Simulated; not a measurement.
# SiP, PBE: a self-consistent calculation at fixed positions

Program: an electronic-structure code (development build), plane waves with its own PAW datasets. The cell is a known structure type with other elements put in, at an estimated volume. It was generated, and needn't be a real material.

## Input

Lengths are in Å, energies in eV and positions fractional. Keys for the starting density, mixing and convergence are left out.

```yaml
crystal:
  lattice:
    - [0.0, 2.691819, 2.691819]
    - [2.691819, 0.0, 2.691819]
    - [2.691819, 2.691819, 0.0]
  atoms:
    - { symbol: Si, position: [0.0, 0.0, 0.0] }
    - { symbol: P, position: [0.25, 0.25, 0.25] }
kpoints:
  mp_grid: { grid: [6, 6, 6], shift: [0.0, 0.0, 0.0] }
magnetization:
  spin_polarized: false
scf:
  occupations: { method: cold, width: 0.0302 }
  lower_state_search: "off"
hamiltonian:
  pseudopotentials: { kind: paw }
  xc: pbe
basis:
  ecutwfc: 420
```

## Result

- Free energy: -1391.1214 eV per cell, -695.5607 eV per atom (its zero depends on the PAW datasets)
- Energy extrapolated to zero smearing: -1391.1214 eV per cell
- Valence electrons: 9
- k-points at the start of the run: 16
- Spin: not polarised

Electrons near each atom are the smooth valence density's integral over a sphere (radii in Å: Si 1.40, P 1.39). The spheres may overlap, only waves up to 11 Å⁻¹ are summed, and the values aren't ionic charges.

| Atom | Electrons |
|---|---|
| Si 1 | 3.49 |
| P 2 | 4.73 |

Long-wave Fourier components of the smooth valence density, as the integral over the cell of the density times exp(-iG·r), in electrons:

| h k l | d, Å | Re | Im |
|---|---|---|---|
| 0 0 1 | 3.108 | 1.13 | -1.90 |
| 0 1 0 | 3.108 | 1.13 | -1.90 |
| 1 0 0 | 3.108 | 1.13 | -1.90 |
| 1 1 1 | 3.108 | 1.13 | 1.90 |
| 0 1 1 | 2.692 | -0.62 | 0.00 |
| 1 0 1 | 2.692 | -0.62 | 0.00 |
| 1 1 0 | 2.692 | -0.62 | 0.00 |
| 0 1 -1 | 1.903 | 0.17 | 0.00 |
| 1 0 -1 | 1.903 | 0.17 | 0.00 |
| 1 1 2 | 1.903 | 0.17 | 0.00 |
| 1 2 1 | 1.903 | 0.17 | 0.00 |
| 1 -1 0 | 1.903 | 0.17 | 0.00 |
| 2 1 1 | 1.903 | 0.17 | 0.00 |
| 0 1 2 | 1.623 | -0.22 | -0.17 |

This state isn't known to be the ground state.
